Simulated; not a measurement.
# LuKS2, PBE: a self-consistent calculation at fixed positions

Program: an electronic-structure code (development build), plane waves with its own PAW datasets. The cell matches entry 2105802 of the Crystallography Open Database, at 1.020 times its volume per atom.

## Input

Lengths are in Å, energies in eV and positions fractional. Keys for the starting density, mixing and convergence are left out.

```yaml
crystal:
  lattice:
    - [3.97489, 0.0, 0.0]
    - [-1.987445, 3.442362, 0.0]
    - [-1.987445, 1.147454, 7.338127]
  atoms:
    - { symbol: Lu, position: [0.5, 0.5, 0.5] }
    - { symbol: K, position: [0.0, 0.0, 0.0] }
    - { symbol: S, position: [0.23369, 0.76631, 0.70107] }
    - { symbol: S, position: [0.76631, 0.23369, 0.29893] }
kpoints:
  mp_grid: { grid: [5, 5, 3], shift: [0.5, 0.5, 0.0] }
magnetization:
  spin_polarized: false
scf:
  occupations: { method: fermi_dirac, width: 0.013 }
  lower_state_search: "off"
hamiltonian:
  pseudopotentials: { kind: paw }
  xc: pbe
basis:
  ecutwfc: 420
```

## Result

- Free energy: -18081.7679 eV per cell, -4520.4420 eV per atom (its zero depends on the PAW datasets)
- Energy extrapolated to zero smearing: -18081.7679 eV per cell
- Valence electrons: 46
- k-points at the start of the run: 24
- Spin: not polarised

Electrons near each atom are the smooth valence density's integral over a sphere (radii in Å: Lu 1.40, K 1.40, S 1.32). The spheres may overlap, only waves up to 11 Å⁻¹ are summed, and the values aren't ionic charges.

| Atom | Electrons |
|---|---|
| Lu 1 | 22.80 |
| K 2 | 7.87 |
| S 3 | 5.40 |
| S 4 | 5.40 |

Long-wave Fourier components of the smooth valence density, as its integral over the cell times exp(-iG·r), in electrons:

| h k l | d, Å | Re | Im |
|---|---|---|---|
| 0 0 1 | 7.338 | -18.4 | 0.00 |
| 0 0 2 | 3.669 | 19.0 | 0.00 |
| 0 1 0 | 3.401 | -12.0 | 0.00 |
| 1 0 0 | 3.401 | -12.0 | 0.00 |
| 1 -1 -1 | 3.401 | -12.0 | 0.00 |
| 0 1 1 | 3.285 | 17.4 | 0.00 |
| 1 0 -1 | 3.285 | 17.4 | 0.00 |
| 1 -1 0 | 3.285 | 17.4 | 0.00 |
| 0 1 -1 | 2.918 | 26.5 | 0.00 |
| 1 0 1 | 2.918 | 26.5 | 0.00 |
| 1 -1 -2 | 2.918 | 26.5 | 0.00 |
| 0 1 2 | 2.712 | -9.39 | 0.00 |
| 1 0 -2 | 2.712 | -9.39 | 0.00 |
| 1 -1 1 | 2.712 | -9.39 | 0.00 |

This state isn't known to be the ground state.
